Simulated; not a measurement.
# B2Ca2N2, a composed functional: a self-consistent calculation at fixed positions

Program: an electronic-structure code (development build), plane waves with its own PAW datasets. The cell is a known structure type with other elements put in, then strained and with its atoms displaced. It was generated, and needn't be a real material.

## Input

Lengths are in Å, energies in eV and positions fractional. Keys for the starting density, mixing and convergence are left out.

```yaml
crystal:
  lattice:
    - [3.282455, -0.055603, 0.082058]
    - [-0.055603, 3.201543, 0.030753]
    - [0.173723, 0.065107, 7.065484]
  atoms:
    - { symbol: B, position: [0.002966, 0.515227, 0.083847] }
    - { symbol: B, position: [0.49201, 0.995957, 0.908845] }
    - { symbol: Ca, position: [0.006206, 0.501695, 0.647083] }
    - { symbol: Ca, position: [0.498745, 0.008163, 0.348843] }
    - { symbol: "N", position: [0.993443, 0.50681, 0.335986] }
    - { symbol: "N", position: [0.510764, 0.006551, 0.661808] }
kpoints:
  mp_grid: { grid: [6, 6, 3], shift: [0.0, 0.0, 0.0] }
magnetization:
  spin_polarized: false
scf:
  occupations: { method: fermi_dirac }
  lower_state_search: "off"
hamiltonian:
  pseudopotentials: { kind: paw }
  xc: { exchange: r2scan, correlation: pbesol }
basis:
  ecutwfc: 500
```

## Result

- Free energy: -4736.3648 eV per cell, -789.3941 eV per atom (its zero depends on the PAW datasets)
- Energy extrapolated to zero smearing: -4736.3471 eV per cell
- Valence electrons: 36
- k-points at the start of the run: 56
- Spin: not polarised

Electrons near each atom are the smooth valence density's integral over a sphere (radii in Å: B 1.15, Ca 1.40, N 1.02). The spheres may overlap, only waves up to 11 Å⁻¹ are summed, and the values aren't ionic charges.

| Atom | Electrons |
|---|---|
| B 1 | 2.27 |
| B 2 | 2.31 |
| Ca 3 | 9.00 |
| Ca 4 | 8.99 |
| N 5 | 4.97 |
| N 6 | 4.98 |

Long-wave Fourier components of the smooth valence density, as its integral over the cell times exp(-iG·r), in electrons:

| h k l | d, Å | Re | Im |
|---|---|---|---|
| 0 0 1 | 7.058 | -11.0 | -0.07 |
| 0 0 2 | 3.529 | -5.95 | -0.07 |
| 1 0 0 | 3.278 | 0.00 | 0.02 |
| 0 1 0 | 3.200 | 0.00 | -0.07 |
| 1 0 1 | 3.031 | 0.04 | 1.80 |
| 0 1 1 | 2.937 | 0.06 | -1.67 |
| 1 0 -1 | 2.918 | -0.13 | -2.06 |
| 0 1 -1 | 2.892 | 0.05 | 2.19 |
| 1 0 2 | 2.464 | 0.17 | -5.21 |
| 0 1 2 | 2.394 | -0.11 | 5.03 |
| 0 0 3 | 2.353 | 14.3 | 0.45 |
| 0 1 -2 | 2.347 | -0.30 | -4.69 |
| 1 0 -2 | 2.344 | 0.25 | 4.69 |
| 1 -1 0 | 2.331 | -15.6 | -0.36 |

This state isn't known to be the ground state.
